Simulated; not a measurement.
# Bi2H2O2, r2SCAN: a self-consistent calculation at fixed positions

Program: an electronic-structure code (development build), plane waves with its own PAW datasets. The cell is a known structure type with other elements put in, at an estimated volume. It was generated, and needn't be a real material.

## Input

Lengths are in Å, energies in eV and positions fractional. Keys for the starting density, mixing and convergence are left out.

```yaml
crystal:
  lattice:
    - [3.494183, 0.0, 0.0]
    - [0.0, 3.494183, 0.0]
    - [0.0, 0.0, 7.671194]
  atoms:
    - { symbol: Bi, position: [0.0, 0.5, 0.67] }
    - { symbol: Bi, position: [0.5, 0.0, 0.33] }
    - { symbol: H, position: [0.0, 0.5, 0.133] }
    - { symbol: H, position: [0.5, 0.0, 0.867] }
    - { symbol: O, position: [0.0, 0.0, 0.0] }
    - { symbol: O, position: [0.5, 0.5, 0.0] }
kpoints:
  mp_grid: { grid: [5, 5, 3], shift: [0.5, 0.5, 0.5] }
magnetization:
  spin_polarized: false
scf:
  occupations: { method: fermi_dirac, width: 0.0567 }
  lower_state_search: "off"
hamiltonian:
  pseudopotentials: { kind: paw }
  xc: r2scan
basis:
  ecutwfc: 500
```

## Result

- Free energy: -25979.4512 eV per cell, -4329.9085 eV per atom (its zero depends on the PAW datasets)
- Energy extrapolated to zero smearing: -25979.4239 eV per cell
- Valence electrons: 44
- k-points at the start of the run: 12
- Spin: not polarised

Electrons near each atom are the smooth valence density's integral over a sphere (radii in Å: Bi 1.40, H 0.66, O 0.95). The spheres may overlap, only waves up to 11 Å⁻¹ are summed, and the values aren't ionic charges.

| Atom | Electrons |
|---|---|
| Bi 1 | 12.60 |
| Bi 2 | 12.60 |
| H 3 | 0.37 |
| H 4 | 0.37 |
| O 5 | 5.27 |
| O 6 | 5.27 |

Long-wave Fourier components of the smooth valence density, as its integral over the cell times exp(-iG·r), in electrons:

| h k l | d, Å | Re | Im |
|---|---|---|---|
| 0 0 1 | 7.671 | -0.02 | 0.00 |
| 0 0 2 | 3.836 | -0.49 | 0.00 |
| 0 1 1 | 3.180 | 0.00 | -13.7 |
| 0 1 -1 | 3.180 | 0.00 | 13.7 |
| 1 0 1 | 3.180 | 0.00 | 13.7 |
| 1 0 -1 | 3.180 | 0.00 | -13.7 |
| 0 1 2 | 2.583 | 0.00 | 12.0 |
| 0 1 -2 | 2.583 | 0.00 | -12.0 |
| 1 0 2 | 2.583 | 0.00 | -12.0 |
| 1 0 -2 | 2.583 | 0.00 | 12.0 |
| 0 0 3 | 2.557 | 20.1 | 0.00 |
| 1 1 0 | 2.471 | -5.56 | 0.00 |
| 1 -1 0 | 2.471 | -5.56 | 0.00 |
| 1 1 1 | 2.352 | 12.1 | 0.00 |

This state isn't known to be the ground state.
